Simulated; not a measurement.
# Y2Nb2Ge2, a composed functional: a self-consistent calculation at fixed positions

Program: an electronic-structure code (development build), plane waves with its own PAW datasets. The cell is disordered. It was generated, and needn't be a real material.

## Input

Lengths are in Å, energies in eV and positions fractional. Keys for the starting density, mixing and convergence are left out.

```yaml
crystal:
  lattice:
    - [4.411585, 0.118116, -1.464824]
    - [0.012917, 5.406664, -1.066618]
    - [-0.25657, 1.064418, 5.479322]
  atoms:
    - { symbol: "Y", position: [0.302018, 0.127254, 0.032809] }
    - { symbol: "Y", position: [0.634551, 0.91795, 0.608571] }
    - { symbol: Nb, position: [0.683548, 0.418969, 0.825034] }
    - { symbol: Nb, position: [0.031305, 0.234529, 0.446523] }
    - { symbol: Ge, position: [0.957241, 0.675754, 0.253857] }
    - { symbol: Ge, position: [0.285193, 0.630643, 0.011893] }
kpoints:
  mp_grid: { grid: [4, 4, 4], shift: [0.5, 0.0, 0.5] }
magnetization:
  spin_polarized: false
scf:
  occupations: { method: fermi_dirac, width: 0.0116 }
  lower_state_search: "off"
hamiltonian:
  pseudopotentials: { kind: paw }
  xc: { exchange: r2scan, correlation: pbe }
basis:
  ecutwfc: 500
```

## Result

- Free energy: -25446.5968 eV per cell, -4241.0995 eV per atom (its zero depends on the PAW datasets)
- Energy extrapolated to zero smearing: -25446.5957 eV per cell
- Valence electrons: 76
- k-points at the start of the run: 32
- Spin: not polarised

Electrons near each atom are the smooth valence density's integral over a sphere (radii in Å: Y 1.40, Nb 1.40, Ge 1.40). The spheres may overlap, only waves up to 11 Å⁻¹ are summed, and the values aren't ionic charges.

| Atom | Electrons |
|---|---|
| Y 1 | 9.07 |
| Y 2 | 9.00 |
| Nb 3 | 11.31 |
| Nb 4 | 11.24 |
| Ge 5 | 13.05 |
| Ge 6 | 13.19 |

Long-wave Fourier components of the smooth valence density, as its integral over the cell times exp(-iG·r), in electrons:

| h k l | d, Å | Re | Im |
|---|---|---|---|
| 0 1 0 | 5.487 | -8.79 | 2.41 |
| 0 0 1 | 5.237 | 8.53 | -3.71 |
| 1 0 0 | 4.341 | 6.69 | -3.00 |
| 1 0 -1 | 4.122 | -0.91 | 2.96 |
| 0 1 1 | 3.846 | -3.16 | 7.97 |
| 0 1 -1 | 3.734 | -19.5 | 5.19 |
| 1 1 0 | 3.570 | -3.86 | -0.19 |
| 1 1 -1 | 3.404 | 3.87 | -3.51 |
| 1 -1 0 | 3.260 | -4.92 | -1.46 |
| 1 -1 -1 | 3.198 | 0.59 | -10.2 |
| 1 0 1 | 2.884 | -15.6 | -28.0 |
| 0 2 0 | 2.744 | -6.74 | -13.3 |
| 1 0 -2 | 2.696 | -3.37 | -24.4 |
| 1 1 1 | 2.639 | 16.8 | 12.9 |

This state isn't known to be the ground state.
